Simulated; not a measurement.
# Ni2Ga4Y2, a composed functional: a self-consistent calculation at fixed positions

Program: an electronic-structure code (development build), plane waves with its own PAW datasets. The cell is a known structure type with other elements put in, then strained and with its atoms displaced. It was generated, and needn't be a real material.

## Input

Lengths are in Å, energies in eV and positions fractional. Keys for the starting density, mixing and convergence are left out.

```yaml
crystal:
  lattice:
    - [4.169945, 0.001647, -0.10515]
    - [2.081522, -8.749805, -0.321848]
    - [0.10367, -0.126726, -4.160579]
  atoms:
    - { symbol: Ni, position: [0.416508, 0.134758, 0.534689] }
    - { symbol: Ni, position: [0.593647, 0.858596, 0.4988] }
    - { symbol: Ga, position: [0.991461, 0.016298, 0.500502] }
    - { symbol: "Y", position: [0.157523, 0.719161, 0.967416] }
    - { symbol: "Y", position: [0.79538, 0.281934, 0.990207] }
    - { symbol: Ga, position: [0.275843, 0.441457, 0.483956] }
    - { symbol: Ga, position: [0.695761, 0.588675, 0.553377] }
    - { symbol: Ga, position: [0.530892, 0.993316, 0.005355] }
kpoints:
  mp_grid: { grid: [5, 2, 4], shift: [0.5, 0.0, 0.5] }
magnetization:
  spin_polarized: false
scf:
  occupations: { method: fermi_dirac }
  lower_state_search: "off"
hamiltonian:
  pseudopotentials: { kind: paw }
  xc: { exchange: r2scan, correlation: pbesol }
basis:
  ecutwfc: 500
```

## Result

- Free energy: -34618.7736 eV per cell, -4327.3467 eV per atom (its zero depends on the PAW datasets)
- Energy extrapolated to zero smearing: -34618.7012 eV per cell
- Valence electrons: 110
- k-points at the start of the run: 20
- Spin: not polarised

Electrons near each atom are the smooth valence density's integral over a sphere (radii in Å: Ni 1.38, Ga 1.40, Y 1.40). The spheres may overlap, only waves up to 11 Å⁻¹ are summed, and the values aren't ionic charges.

| Atom | Electrons |
|---|---|
| Ni 1 | 17.92 |
| Ni 2 | 17.92 |
| Ga 3 | 12.32 |
| Y 4 | 8.78 |
| Y 5 | 8.78 |
| Ga 6 | 12.18 |
| Ga 7 | 12.29 |
| Ga 8 | 12.34 |

Long-wave Fourier components of the smooth valence density, as its integral over the cell times exp(-iG·r), in electrons:

| h k l | d, Å | Re | Im |
|---|---|---|---|
| 0 1 0 | 8.738 | 21.2 | 1.84 |
| 0 2 0 | 4.369 | 15.2 | -3.87 |
| 0 0 1 | 4.151 | -37.2 | 7.25 |
| 1 0 0 | 4.055 | -25.5 | 3.81 |
| 1 1 0 | 4.050 | -22.5 | 3.06 |
| 0 1 1 | 3.842 | -4.58 | -1.23 |
| 0 1 -1 | 3.663 | -3.51 | -0.27 |
| 1 -1 0 | 3.394 | -2.83 | 4.63 |
| 1 2 0 | 3.384 | -7.58 | -2.98 |
| 0 2 1 | 3.106 | -9.06 | 2.99 |
| 1 1 1 | 2.994 | 21.8 | 0.53 |
| 1 0 1 | 2.952 | 11.7 | -0.44 |
| 0 2 -1 | 2.921 | -21.6 | 5.39 |
| 0 3 0 | 2.913 | -3.43 | -2.23 |

This state isn't known to be the ground state.
